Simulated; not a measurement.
# BiNaF6, PBEsol: a self-consistent calculation at fixed positions

Program: an electronic-structure code (development build), plane waves with its own PAW datasets. The cell matches entry 1527497 of the Crystallography Open Database, at 0.971 times its volume per atom.

## Input

Lengths are in Å, energies in eV and positions fractional. Keys for the starting density, mixing and convergence are left out.

```yaml
crystal:
  lattice:
    - [5.415003, 0.0, 0.0]
    - [-2.707501, 4.689533, 0.0]
    - [0.0, -3.126352, 5.004352]
  atoms:
    - { symbol: Bi, position: [0.0, 0.0, 0.0] }
    - { symbol: Na, position: [0.5, 0.0, 0.5] }
    - { symbol: F, position: [0.399, 0.214, 0.24] }
    - { symbol: F, position: [0.026, 0.425, 0.24] }
    - { symbol: F, position: [0.815, 0.841, 0.24] }
    - { symbol: F, position: [0.601, 0.786, 0.76] }
    - { symbol: F, position: [0.974, 0.575, 0.76] }
    - { symbol: F, position: [0.185, 0.159, 0.76] }
kpoints:
  mp_grid: { grid: [4, 5, 4], shift: [0.0, 0.0, 0.0] }
magnetization:
  spin_polarized: false
scf:
  occupations: { method: fermi_dirac }
  lower_state_search: "off"
hamiltonian:
  pseudopotentials: { kind: paw }
  xc: pbesol
basis:
  ecutwfc: 420
```

## Result

- Free energy: -18520.7529 eV per cell, -2315.0941 eV per atom (its zero depends on the PAW datasets)
- Energy extrapolated to zero smearing: -18520.7529 eV per cell
- Valence electrons: 66
- k-points at the start of the run: 42
- Spin: not polarised

Electrons near each atom are the smooth valence density's integral over a sphere (radii in Å: Bi 1.40, Na 1.40, F 0.96). The spheres may overlap, only waves up to 11 Å⁻¹ are summed, and the values aren't ionic charges.

| Atom | Electrons |
|---|---|
| Bi 1 | 13.36 |
| Na 2 | 8.16 |
| F 3 | 6.68 |
| F 4 | 6.68 |
| F 5 | 6.68 |
| F 6 | 6.68 |
| F 7 | 6.68 |
| F 8 | 6.68 |

Long-wave Fourier components of the smooth valence density, as its integral over the cell times exp(-iG·r), in electrons:

| h k l | d, Å | Re | Im |
|---|---|---|---|
| 0 0 1 | 5.004 | 5.84 | 0.00 |
| 0 1 -1 | 4.476 | 10.3 | 0.00 |
| 1 -1 0 | 4.476 | 10.3 | 0.00 |
| 1 0 0 | 4.476 | 10.3 | 0.00 |
| 1 0 -1 | 3.977 | 15.4 | 0.00 |
| 1 -1 1 | 3.977 | 15.4 | 0.00 |
| 0 1 0 | 3.977 | 15.4 | 0.00 |
| 0 1 -2 | 2.930 | 16.2 | 0.00 |
| 1 0 1 | 2.930 | 16.2 | 0.00 |
| 1 -1 -1 | 2.930 | 16.2 | 0.00 |
| 1 -2 1 | 2.708 | -0.22 | 0.00 |
| 2 -1 0 | 2.708 | -0.22 | 0.00 |
| 1 1 -1 | 2.708 | -0.22 | 0.00 |
| 1 0 -2 | 2.529 | -5.68 | 0.00 |

This state isn't known to be the ground state.
